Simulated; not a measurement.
# GaCa2N2, HSE06: a self-consistent calculation at fixed positions

Program: an electronic-structure code (development build), plane waves with its own PAW datasets. The cell is a known structure type with other elements put in, at an estimated volume. It was generated, and needn't be a real material.

## Input

Lengths are in Å, energies in eV and positions fractional. Keys for the starting density, mixing and convergence are left out.

```yaml
crystal:
  lattice:
    - [0.0, 3.717247, 0.0]
    - [3.717247, 0.0, 0.0]
    - [1.858624, 1.858624, -6.345084]
  atoms:
    - { symbol: Ga, position: [0.0, 0.0, 0.0] }
    - { symbol: Ca, position: [0.34681, 0.34681, 0.30638] }
    - { symbol: Ca, position: [0.65319, 0.65319, 0.69362] }
    - { symbol: "N", position: [0.14331, 0.14331, 0.71338] }
    - { symbol: "N", position: [0.85669, 0.85669, 0.28662] }
kpoints:
  mp_grid: { grid: [3, 3, 2], shift: [0, 0, 0] }
magnetization:
  spin_polarized: false
scf:
  occupations: { method: fermi_dirac }
hamiltonian:
  pseudopotentials: { kind: paw }
  xc: hse06
basis:
  ecutwfc: 420
```

## Result

The hybrid ran on the mesh above. Its free energy and density were then corrected to a 5×5×3 mesh, by adding the change that a PBE run showed between the two meshes.

- Free energy: -8189.3396 eV per cell, -1637.8679 eV per atom (its zero depends on the PAW datasets)
- Valence electrons: 43
- k-points at the start of the run: 8
- Spin: not polarised

Electrons near each atom are the smooth valence density's integral over a sphere (radii in Å: Ga 1.40, Ca 1.40, N 1.02). The spheres may overlap, only waves up to 11 Å⁻¹ are summed, and the values aren't ionic charges.

| Atom | Electrons |
|---|---|
| Ga 1 | 12.75 |
| Ca 2 | 8.44 |
| Ca 3 | 8.44 |
| N 4 | 4.81 |
| N 5 | 4.81 |

Long-wave Fourier components of the smooth valence density, as its integral over the cell times exp(-iG·r), in electrons:

| h k l | d, Å | Re | Im |
|---|---|---|---|
| 0 0 1 | 6.345 | 3.69 | 0.00 |
| 0 1 0 | 3.567 | 7.45 | 0.00 |
| 0 1 1 | 3.567 | 7.45 | 0.00 |
| 1 0 0 | 3.567 | 7.45 | 0.00 |
| 1 0 1 | 3.567 | 7.45 | 0.00 |
| 0 0 2 | 3.172 | -6.43 | 0.00 |
| 0 1 -1 | 2.792 | 12.9 | 0.00 |
| 0 1 2 | 2.792 | 12.9 | 0.00 |
| 1 0 2 | 2.792 | 12.9 | 0.00 |
| 1 0 -1 | 2.792 | 12.9 | 0.00 |
| 1 -1 0 | 2.628 | 24.5 | 0.00 |
| 1 1 1 | 2.628 | 24.5 | 0.00 |
| 1 1 0 | 2.428 | 3.49 | 0.00 |
| 1 1 2 | 2.428 | 3.49 | 0.00 |

This state isn't known to be the ground state.
